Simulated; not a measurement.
# Sc, a composed functional: a self-consistent calculation at fixed positions

Program: an electronic-structure code (development build), plane waves with its own PAW datasets. The cell is a known structure type with other elements put in, then strained and with its atoms displaced. It was generated, and needn't be a real material.

## Input

Lengths are in Å, energies in eV and positions fractional. Keys for the starting density, mixing and convergence are left out.

```yaml
crystal:
  lattice:
    - [0.05747, 2.640889, 2.599056]
    - [2.479726, 0.151613, 2.504912]
    - [2.480858, 2.547877, 0.150482]
  atoms:
    - { symbol: Sc, position: [0.00535, 0.133467, 0.861678] }
kpoints:
  mp_grid: { grid: [6, 6, 6], shift: [0.5, 0.0, 0.0] }
magnetization:
  spin_polarized: false
scf:
  occupations: { method: fermi_dirac }
  lower_state_search: "off"
hamiltonian:
  pseudopotentials: { kind: paw }
  xc: { exchange: r2scan, correlation: pbe }
basis:
  ecutwfc: 500
```

## Result

- Free energy: -2140.2318 eV per cell, -2140.2318 eV per atom (its zero depends on the PAW datasets)
- Energy extrapolated to zero smearing: -2140.1995 eV per cell
- Valence electrons: 11
- k-points at the start of the run: 108
- Spin: not polarised

Electrons near each atom are the smooth valence density's integral over a sphere (radii in Å: Sc 1.40). The spheres may overlap, only waves up to 11 Å⁻¹ are summed, and the values aren't ionic charges.

| Atom | Electrons |
|---|---|
| Sc 1 | 9.23 |

Long-wave Fourier components of the smooth valence density, as its integral over the cell times exp(-iG·r), in electrons:

| h k l | d, Å | Re | Im |
|---|---|---|---|
| 1 1 1 | 3.001 | 6.15 | -0.02 |
| 1 0 0 | 2.910 | 5.98 | -0.20 |
| 0 0 1 | 2.771 | 3.71 | 4.38 |
| 0 1 0 | 2.770 | 3.84 | -4.27 |
| 1 0 1 | 2.509 | 3.55 | 3.93 |
| 1 1 0 | 2.467 | 3.36 | -4.00 |
| 0 1 1 | 2.451 | 5.20 | 0.16 |
| 2 1 1 | 1.852 | 3.74 | -0.14 |
| 1 1 2 | 1.773 | 2.24 | 2.64 |
| 1 2 1 | 1.758 | 2.27 | -2.54 |
| 1 -1 0 | 1.734 | 2.30 | 2.39 |
| 1 0 -1 | 1.721 | 2.02 | -2.56 |
| 0 1 -1 | 1.679 | -0.42 | -3.08 |
| 2 1 2 | 1.563 | 1.79 | 1.97 |

This state isn't known to be the ground state.
